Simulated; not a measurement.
# Cu2Y, PBE with spin-orbit coupling: a self-consistent calculation at fixed positions

Program: an electronic-structure code (development build), plane waves with its own PAW datasets. The cell is a known structure type with other elements put in, at an estimated volume. It was generated, and needn't be a real material.

## Input

Lengths are in Å, energies in eV and positions fractional. Keys for the starting density, mixing and convergence are left out.

```yaml
crystal:
  lattice:
    - [4.39755881, 0.0, 0.0]
    - [-2.19877991, 3.80840172, 0.0]
    - [0.0, 0.0, 3.15359534]
  atoms:
    - { symbol: Cu, position: [0.3333, 0.6667, 0.4783], spin: 1, spin_axis: [0.0, 0.0, 1.0] }
    - { symbol: Cu, position: [0.6667, 0.3333, 0.5217], spin: 1, spin_axis: [0.0, 0.0, 1.0] }
    - { symbol: "Y", position: [0.0, 0.0, 0.0] }
kpoints:
  mp_grid: { grid: [5, 5, 6], shift: [0.0, 0.0, 0.0] }
magnetization:
  noncollinear: true
  spin_orbit: true
scf:
  occupations: { method: fermi_dirac }
hamiltonian:
  pseudopotentials: { kind: paw_fr }
  xc: pbe
basis:
  ecutwfc: 420
```

## Result

- Free energy: -17101.1329 eV per cell, -5700.3776 eV per atom (its zero depends on the PAW datasets)
- Energy extrapolated to zero smearing: -17101.1015 eV per cell
- Valence electrons: 49
- k-points at the start of the run: 48
- Spin: spinor wavefunctions, with every site's spin moment under 0.01 μB

Electrons near each atom are the smooth valence density's integral over a sphere (radii in Å: Cu 1.40, Y 1.40). The spheres may overlap, only waves up to 11 Å⁻¹ are summed, and the values aren't ionic charges.

| Atom | Electrons |
|---|---|
| Cu 1 | 18.62 |
| Cu 2 | 18.62 |
| Y 3 | 8.93 |

Long-wave Fourier components of the smooth valence density, as its integral over the cell times exp(-iG·r), in electrons:

| h k l | d, Å | Re | Im |
|---|---|---|---|
| 1 0 0 | 3.808 | -9.31 | 0.00 |
| 0 1 0 | 3.808 | -9.31 | 0.00 |
| 1 -1 0 | 3.808 | -9.33 | 0.00 |
| 0 0 1 | 3.154 | -24.0 | 0.00 |
| 1 0 1 | 2.429 | 13.8 | 0.00 |
| 1 0 -1 | 2.429 | 19.9 | 0.00 |
| 0 1 1 | 2.429 | 19.9 | 0.00 |
| 0 1 -1 | 2.429 | 13.8 | 0.00 |
| 1 -1 1 | 2.429 | 19.9 | 0.00 |
| 1 -1 -1 | 2.429 | 13.8 | 0.00 |
| 1 1 0 | 2.199 | 27.6 | 0.00 |
| 1 -2 0 | 2.199 | 27.6 | 0.00 |
| 2 -1 0 | 2.199 | 27.6 | 0.00 |
| 2 0 0 | 1.904 | -8.33 | 0.00 |

This state isn't known to be the ground state.
